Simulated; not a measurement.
# Mg2Mn2Ge2, a composed functional: a self-consistent calculation at fixed positions

Program: an electronic-structure code (development build), plane waves with its own PAW datasets. The cell matches entry 1539696 of the Crystallography Open Database, at 0.986 times its volume per atom.

## Input

Lengths are in Å, energies in eV and positions fractional. Keys for the starting density, mixing and convergence are left out.

```yaml
crystal:
  lattice:
    - [3.94486759, 0.0, 0.0]
    - [0.0, 3.94486759, 0.0]
    - [0.0, 0.0, 6.52003097]
  atoms:
    - { symbol: Mg, position: [0.0, 0.5, 0.165] }
    - { symbol: Mg, position: [0.5, 0.0, 0.835] }
    - { symbol: Mn, position: [0.0, 0.0, 0.0], spin: 4.5 }
    - { symbol: Mn, position: [0.5, 0.5, 0.0], spin: -4.5 }
    - { symbol: Ge, position: [0.0, 0.5, 0.742] }
    - { symbol: Ge, position: [0.5, 0.0, 0.258] }
kpoints:
  mp_grid: { grid: [5, 5, 3], shift: [0, 0, 0] }
magnetization:
  spin_polarized: true
scf:
  occupations: { method: methfessel_paxton, width: 0.0547 }
hamiltonian:
  pseudopotentials: { kind: paw }
  xc: { exchange: pbe, correlation: pbe, exx: { coeff: 0.291 } }
basis:
  ecutwfc: 420
```

## Result

- Free energy: -20231.1547 eV per cell, -3371.8591 eV per atom (its zero depends on the PAW datasets)
- Energy extrapolated to zero smearing: -20231.1547 eV per cell
- Valence electrons: 78
- k-points at the start of the run: 12
- Spin: collinear
- Total spin moment of the cell: about 0.0 μB

Electrons near each atom are the smooth valence density's integral over a sphere (radii in Å: Mg 1.40, Mn 1.40, Ge 1.40). The spheres may overlap, only waves up to 11 Å⁻¹ are summed, and the values aren't ionic charges. The spin moments are the program's own, from other spheres that don't overlap.

| Atom | Electrons | Spin moment, μB |
|---|---|---|
| Mg 1 | 9.81 | 0.00 |
| Mg 2 | 9.81 | 0.00 |
| Mn 3 | 15.07 | 3.30 |
| Mn 4 | 15.07 | -3.30 |
| Ge 5 | 13.12 | 0.00 |
| Ge 6 | 13.12 | 0.00 |

Long-wave Fourier components of the smooth valence density, as its integral over the cell times exp(-iG·r), in electrons:

| h k l | d, Å | Re | Im |
|---|---|---|---|
| 0 0 1 | 6.520 | 35.4 | 0.00 |
| 0 1 1 | 3.375 | 0.00 | -7.92 |
| 0 1 -1 | 3.375 | 0.00 | 7.92 |
| 1 0 1 | 3.375 | 0.00 | 7.92 |
| 1 0 -1 | 3.375 | 0.00 | -7.92 |
| 0 0 2 | 3.260 | -5.19 | 0.00 |
| 1 1 0 | 2.789 | -12.3 | 0.00 |
| 1 -1 0 | 2.789 | -12.3 | 0.00 |
| 1 1 1 | 2.565 | 12.7 | 0.00 |
| 1 1 -1 | 2.565 | 12.7 | 0.00 |
| 1 -1 1 | 2.565 | 12.7 | 0.00 |
| 1 -1 -1 | 2.565 | 12.7 | 0.00 |
| 0 1 2 | 2.513 | 0.00 | 13.2 |
| 0 1 -2 | 2.513 | 0.00 | -13.2 |

This state isn't known to be the ground state.
